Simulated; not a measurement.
# La2Cu8P6, a composed functional: a self-consistent calculation at fixed positions

Program: an electronic-structure code (development build), plane waves with its own PAW datasets. The cell is strained, with displaced atoms. It was generated, and needn't be a real material.

## Input

Lengths are in Å, energies in eV and positions fractional. Keys for the starting density, mixing and convergence are left out.

```yaml
crystal:
  lattice:
    - [5.778386, 0.07232, 0.060865]
    - [0.07232, 5.928927, -0.037168]
    - [0.077321, -0.047217, 7.209792]
  atoms:
    - { symbol: La, position: [0.262977, 0.216754, 0.036772] }
    - { symbol: La, position: [0.804341, 0.780436, 0.013423] }
    - { symbol: Cu, position: [0.482918, 0.034647, 0.684936] }
    - { symbol: Cu, position: [0.487769, 0.487612, 0.683346] }
    - { symbol: Cu, position: [0.04565, 0.45004, 0.695139] }
    - { symbol: Cu, position: [0.076067, 0.023213, 0.672233] }
    - { symbol: Cu, position: [0.029997, 0.944568, 0.29472] }
    - { symbol: Cu, position: [0.968302, 0.543218, 0.345922] }
    - { symbol: Cu, position: [0.538565, 0.578556, 0.337631] }
    - { symbol: Cu, position: [0.504478, 0.972408, 0.354381] }
    - { symbol: P, position: [0.729813, 0.213028, 0.86565] }
    - { symbol: P, position: [0.234268, 0.741315, 0.842392] }
    - { symbol: P, position: [0.23534, 0.729717, 0.160147] }
    - { symbol: P, position: [0.758954, 0.242575, 0.154464] }
    - { symbol: P, position: [0.255223, 0.220279, 0.499696] }
    - { symbol: P, position: [0.689379, 0.776352, 0.527502] }
kpoints:
  mp_grid: { grid: [3, 3, 3], shift: [0.5, 0.0, 0.0] }
magnetization:
  spin_polarized: false
scf:
  occupations: { method: methfessel_paxton, width: 0.0558 }
  lower_state_search: "off"
hamiltonian:
  pseudopotentials: { kind: paw }
  xc: { exchange: b88, correlation: lda }
basis:
  ecutwfc: 420
```

## Result

- Free energy: -70650.1475 eV per cell, -4415.6342 eV per atom (its zero depends on the PAW datasets)
- Energy extrapolated to zero smearing: -70650.1471 eV per cell
- Valence electrons: 204
- k-points at the start of the run: 14
- Spin: not polarised

Electrons near each atom are the smooth valence density's integral over a sphere (radii in Å: La 1.40, Cu 1.40, P 1.39). The spheres may overlap, only waves up to 11 Å⁻¹ are summed, and the values aren't ionic charges.

| Atom | Electrons |
|---|---|
| La 1 | 8.35 |
| La 2 | 8.51 |
| Cu 3 | 19.27 |
| Cu 4 | 18.77 |
| Cu 5 | 18.78 |
| Cu 6 | 19.09 |
| Cu 7 | 19.21 |
| Cu 8 | 18.75 |
| Cu 9 | 19.11 |
| Cu 10 | 19.22 |
| P 11 | 5.06 |
| P 12 | 4.96 |
| P 13 | 5.43 |
| P 14 | 4.93 |
| P 15 | 5.33 |
| P 16 | 5.46 |

Long-wave Fourier components of the smooth valence density, as its integral over the cell times exp(-iG·r), in electrons:

| h k l | d, Å | Re | Im |
|---|---|---|---|
| 0 0 1 | 7.208 | -45.6 | 1.61 |
| 0 1 0 | 5.927 | 6.76 | 9.08 |
| 1 0 0 | 5.776 | -1.69 | -12.0 |
| 0 1 -1 | 4.608 | -25.8 | -2.73 |
| 1 0 1 | 4.556 | 25.4 | -1.63 |
| 0 1 1 | 4.549 | 30.2 | -8.07 |
| 1 0 -1 | 4.461 | -7.18 | 8.78 |
| 1 1 0 | 4.189 | -13.4 | -11.8 |
| 1 -1 0 | 4.086 | 7.80 | -11.0 |
| 1 1 1 | 3.632 | 5.10 | 10.2 |
| 1 1 -1 | 3.612 | 11.3 | 14.9 |
| 0 0 2 | 3.604 | -60.5 | 2.09 |
| 1 -1 1 | 3.592 | -5.17 | -0.63 |
| 1 -1 -1 | 3.518 | 9.69 | 2.57 |

This state isn't known to be the ground state.
